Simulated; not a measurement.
# Ge5YBa4, PBE: a self-consistent calculation at fixed positions

Program: an electronic-structure code (development build), plane waves with its own PAW datasets. The cell is a crystal's, with a point defect. It was generated, and needn't be a real material.

## Input

Lengths are in Å, energies in eV and positions fractional. Keys for the starting density, mixing and convergence are left out.

```yaml
crystal:
  lattice:
    - [-2.370584, 3.654242, 4.657083]
    - [9.33543, 0.033199, -0.097487]
    - [2.398105, 3.66841, -4.655137]
  atoms:
    - { symbol: Ge, position: [0.088602, 0.007404, 0.02822] }
    - { symbol: "Y", position: [0.972548, 0.485171, 0.979028] }
    - { symbol: Ge, position: [0.75846, 0.243046, 0.724232] }
    - { symbol: Ge, position: [0.65431, 0.799223, 0.684201] }
    - { symbol: Ge, position: [0.318063, 0.246907, 0.298133] }
    - { symbol: Ge, position: [0.276518, 0.746954, 0.297169] }
    - { symbol: Ba, position: [0.746112, 0.066818, 0.295149] }
    - { symbol: Ba, position: [0.710051, 0.584155, 0.256898] }
    - { symbol: Ba, position: [0.210063, 0.364427, 0.714807] }
    - { symbol: Ba, position: [0.334631, 0.909384, 0.74711] }
kpoints:
  mp_grid: { grid: [3, 2, 3], shift: [0.0, 0.0, 0.5] }
magnetization:
  spin_polarized: false
scf:
  occupations: { method: fermi_dirac }
  lower_state_search: "off"
hamiltonian:
  pseudopotentials: { kind: paw }
  xc: pbe
basis:
  ecutwfc: 420
```

## Result

- Free energy: -49122.4663 eV per cell, -4912.2466 eV per atom (its zero depends on the PAW datasets)
- Energy extrapolated to zero smearing: -49122.3182 eV per cell
- Valence electrons: 121
- k-points at the start of the run: 10
- Spin: not polarised

Electrons near each atom are the smooth valence density's integral over a sphere (radii in Å: Ge 1.40, Y 1.40, Ba 1.40). The spheres may overlap, only waves up to 11 Å⁻¹ are summed, and the values aren't ionic charges.

| Atom | Electrons |
|---|---|
| Ge 1 | 12.66 |
| Y 2 | 8.80 |
| Ge 3 | 12.91 |
| Ge 4 | 12.84 |
| Ge 5 | 12.74 |
| Ge 6 | 12.75 |
| Ba 7 | 7.45 |
| Ba 8 | 7.40 |
| Ba 9 | 7.49 |
| Ba 10 | 7.47 |

Long-wave Fourier components of the smooth valence density, as its integral over the cell times exp(-iG·r), in electrons:

| h k l | d, Å | Re | Im |
|---|---|---|---|
| 0 1 0 | 8.265 | 10.2 | -3.16 |
| 1 0 0 | 5.746 | 1.53 | -5.08 |
| 0 0 1 | 5.742 | 2.32 | -0.96 |
| 0 1 1 | 5.539 | 5.24 | -0.35 |
| 1 -1 0 | 5.505 | -3.69 | 5.18 |
| 1 -1 -1 | 5.201 | 16.7 | -0.96 |
| 1 0 -1 | 4.631 | 42.2 | -4.92 |
| 1 -2 -1 | 4.204 | -25.8 | -7.78 |
| 1 1 0 | 4.194 | -0.32 | -12.1 |
| 0 1 -1 | 4.176 | -0.84 | -4.10 |
| 0 2 0 | 4.132 | -17.3 | 6.56 |
| 0 2 1 | 3.949 | 4.46 | -5.29 |
| 1 -2 0 | 3.922 | 13.7 | 5.37 |
| 1 0 1 | 3.661 | -2.91 | -4.14 |

This state isn't known to be the ground state.
